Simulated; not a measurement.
# H2BaGa2, revPBE: a self-consistent calculation at fixed positions

Program: an electronic-structure code (development build), plane waves with its own PAW datasets. The cell matches entry 4123998 of the Crystallography Open Database, at 1.010 times its volume per atom.

## Input

Lengths are in Å, energies in eV and positions fractional. Keys for the starting density, mixing and convergence are left out.

```yaml
crystal:
  lattice:
    - [2.272174, 3.935518, 0.0]
    - [-2.272174, 3.935518, 0.0]
    - [0.0, 0.0, 4.916136]
  atoms:
    - { symbol: H, position: [0.3333, 0.3334, 0.1232] }
    - { symbol: H, position: [0.6667, 0.6666, 0.8768] }
    - { symbol: Ba, position: [0.0, 0.0, 0.0] }
    - { symbol: Ga, position: [0.3333, 0.3334, 0.468] }
    - { symbol: Ga, position: [0.6667, 0.6666, 0.532] }
kpoints:
  mp_grid: { grid: [5, 5, 4], shift: [0.0, 0.0, 0.5] }
magnetization:
  spin_polarized: false
scf:
  occupations: { method: fermi_dirac }
  lower_state_search: "off"
hamiltonian:
  pseudopotentials: { kind: paw }
  xc: revpbe
basis:
  ecutwfc: 420
```

## Result

- Free energy: -13564.3936 eV per cell, -2712.8787 eV per atom (its zero depends on the PAW datasets)
- Energy extrapolated to zero smearing: -13564.3856 eV per cell
- Valence electrons: 38
- k-points at the start of the run: 30
- Spin: not polarised

Electrons near each atom are the smooth valence density's integral over a sphere (radii in Å: H 0.66, Ba 1.40, Ga 1.40). The spheres may overlap, only waves up to 11 Å⁻¹ are summed, and the values aren't ionic charges.

| Atom | Electrons |
|---|---|
| H 1 | 0.68 |
| H 2 | 0.68 |
| Ba 3 | 7.37 |
| Ga 4 | 12.12 |
| Ga 5 | 12.12 |

Long-wave Fourier components of the smooth valence density, as its integral over the cell times exp(-iG·r), in electrons:

| h k l | d, Å | Re | Im |
|---|---|---|---|
| 0 0 1 | 4.916 | -14.3 | 0.00 |
| 0 1 0 | 3.936 | -6.09 | 0.00 |
| 1 0 0 | 3.936 | -6.08 | 0.00 |
| 1 1 0 | 3.936 | -6.08 | 0.00 |
| 0 1 1 | 3.072 | 7.98 | 0.00 |
| 0 1 -1 | 3.072 | 16.1 | 0.00 |
| 1 0 1 | 3.072 | 7.97 | 0.00 |
| 1 0 -1 | 3.072 | 16.1 | 0.00 |
| 1 1 1 | 3.072 | 16.1 | 0.00 |
| 1 1 -1 | 3.072 | 7.97 | 0.00 |
| 0 0 2 | 2.458 | 17.1 | 0.00 |
| 1 2 0 | 2.272 | 17.9 | 0.00 |
| 1 -1 0 | 2.272 | 17.9 | 0.00 |
| 2 1 0 | 2.272 | 17.9 | 0.00 |

This state isn't known to be the ground state.
